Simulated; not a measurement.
# Br2Cl6, PBE: a self-consistent calculation at fixed positions

Program: an electronic-structure code (development build), plane waves with its own PAW datasets. The cell is a known structure type with other elements put in, then strained and with its atoms displaced. It was generated, and needn't be a real material.

## Input

Lengths are in Å, energies in eV and positions fractional. Keys for the starting density, mixing and convergence are left out.

```yaml
crystal:
  lattice:
    - [7.315678, -0.029082, -0.031882]
    - [-3.683025, 6.257004, 0.057073]
    - [-0.018309, 0.027274, 4.172344]
  atoms:
    - { symbol: Br, position: [0.342325, 0.662176, 0.259569] }
    - { symbol: Br, position: [0.695293, 0.342028, 0.76544] }
    - { symbol: Cl, position: [0.373464, 0.287897, 0.250419] }
    - { symbol: Cl, position: [0.06594, 0.36478, 0.782284] }
    - { symbol: Cl, position: [0.720321, 0.110008, 0.269537] }
    - { symbol: Cl, position: [0.609692, 0.692872, 0.745798] }
    - { symbol: Cl, position: [0.8975, 0.631983, 0.248719] }
    - { symbol: Cl, position: [0.302114, 0.933221, 0.780104] }
kpoints:
  mp_grid: { grid: [3, 3, 4], shift: [0.5, 0.0, 0.0] }
magnetization:
  spin_polarized: false
scf:
  occupations: { method: fermi_dirac }
  lower_state_search: "off"
hamiltonian:
  pseudopotentials: { kind: paw }
  xc: pbe
basis:
  ecutwfc: 420
```

## Result

- Free energy: -12038.2270 eV per cell, -1504.7784 eV per atom (its zero depends on the PAW datasets)
- Energy extrapolated to zero smearing: -12038.0427 eV per cell
- Valence electrons: 56
- k-points at the start of the run: 19
- Spin: not polarised

Electrons near each atom are the smooth valence density's integral over a sphere (radii in Å: Br 1.40, Cl 1.28). The spheres may overlap, only waves up to 11 Å⁻¹ are summed, and the values aren't ionic charges.

| Atom | Electrons |
|---|---|
| Br 1 | 5.67 |
| Br 2 | 5.68 |
| Cl 3 | 5.97 |
| Cl 4 | 5.99 |
| Cl 5 | 6.00 |
| Cl 6 | 5.98 |
| Cl 7 | 5.98 |
| Cl 8 | 5.97 |

Long-wave Fourier components of the smooth valence density, as its integral over the cell times exp(-iG·r), in electrons:

| h k l | d, Å | Re | Im |
|---|---|---|---|
| 1 -1 0 | 6.333 | -6.38 | -0.29 |
| 1 0 0 | 6.290 | -6.43 | 1.44 |
| 0 1 0 | 6.242 | -7.25 | -1.54 |
| 0 0 1 | 4.172 | 1.33 | -0.27 |
| 2 -1 0 | 3.658 | -2.86 | -1.30 |
| 1 -2 0 | 3.629 | -4.20 | -2.90 |
| 1 1 0 | 3.605 | -2.23 | -2.89 |
| 1 -1 -1 | 3.507 | 0.17 | 0.34 |
| 0 1 1 | 3.490 | -0.64 | -0.32 |
| 1 0 -1 | 3.478 | 0.30 | -1.40 |
| 1 0 1 | 3.475 | 1.11 | -0.85 |
| 1 -1 1 | 3.462 | -1.37 | -1.57 |
| 0 1 -1 | 3.448 | 0.14 | -0.69 |
| 2 -2 0 | 3.167 | -5.20 | -0.90 |

This state isn't known to be the ground state.
